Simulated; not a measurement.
# Al2Ti6, PBEsol: a self-consistent calculation at fixed positions

Program: an electronic-structure code (development build), plane waves with its own PAW datasets. The cell is strained, with displaced atoms. It was generated, and needn't be a real material.

## Input

Lengths are in Å, energies in eV and positions fractional. Keys for the starting density, mixing and convergence are left out.

```yaml
crystal:
  lattice:
    - [2.844282, 4.925112, -0.005631]
    - [-5.693765, 0.002997, 0.003377]
    - [-0.002718, -0.003664, 4.584881]
  atoms:
    - { symbol: Al, position: [0.676358, 0.331644, 0.26275] }
    - { symbol: Al, position: [0.330563, 0.658067, 0.725951] }
    - { symbol: Ti, position: [0.669727, 0.815477, 0.261911] }
    - { symbol: Ti, position: [0.822918, 0.681781, 0.74712] }
    - { symbol: Ti, position: [0.171254, 0.831982, 0.251044] }
    - { symbol: Ti, position: [0.344435, 0.172669, 0.739626] }
    - { symbol: Ti, position: [0.165797, 0.339873, 0.255627] }
    - { symbol: Ti, position: [0.842634, 0.17567, 0.730788] }
kpoints:
  mp_grid: { grid: [4, 4, 4], shift: [0.0, 0.0, 0.0] }
magnetization:
  spin_polarized: false
scf:
  occupations: { method: fermi_dirac }
  lower_state_search: "off"
hamiltonian:
  pseudopotentials: { kind: paw }
  xc: pbesol
basis:
  ecutwfc: 420
```

## Result

- Free energy: -15894.4881 eV per cell, -1986.8110 eV per atom (its zero depends on the PAW datasets)
- Energy extrapolated to zero smearing: -15894.3718 eV per cell
- Valence electrons: 78
- k-points at the start of the run: 36
- Spin: not polarised

Electrons near each atom are the smooth valence density's integral over a sphere (radii in Å: Al 1.40, Ti 1.40). The spheres may overlap, only waves up to 11 Å⁻¹ are summed, and the values aren't ionic charges.

| Atom | Electrons |
|---|---|
| Al 1 | 2.38 |
| Al 2 | 2.40 |
| Ti 3 | 11.08 |
| Ti 4 | 11.08 |
| Ti 5 | 11.02 |
| Ti 6 | 11.03 |
| Ti 7 | 11.07 |
| Ti 8 | 11.06 |

Long-wave Fourier components of the smooth valence density, as its integral over the cell times exp(-iG·r), in electrons:

| h k l | d, Å | Re | Im |
|---|---|---|---|
| 0 1 0 | 4.932 | 6.60 | 0.68 |
| 1 -1 0 | 4.928 | 9.41 | 0.56 |
| 1 0 0 | 4.927 | 7.49 | 0.39 |
| 0 0 1 | 4.585 | -3.48 | -0.07 |
| 1 -1 -1 | 3.360 | -11.8 | -1.71 |
| 1 0 -1 | 3.359 | 12.5 | -0.12 |
| 0 1 1 | 3.358 | 12.3 | 1.88 |
| 0 1 -1 | 3.358 | -13.6 | -0.29 |
| 1 0 1 | 3.354 | -12.7 | -1.26 |
| 1 -1 1 | 3.354 | 11.3 | -0.34 |
| 1 -2 0 | 2.847 | -13.0 | -4.17 |
| 1 1 0 | 2.846 | -13.0 | -0.38 |
| 2 -1 0 | 2.844 | -13.0 | 4.50 |
| 0 2 0 | 2.466 | -21.1 | 0.66 |

This state isn't known to be the ground state.
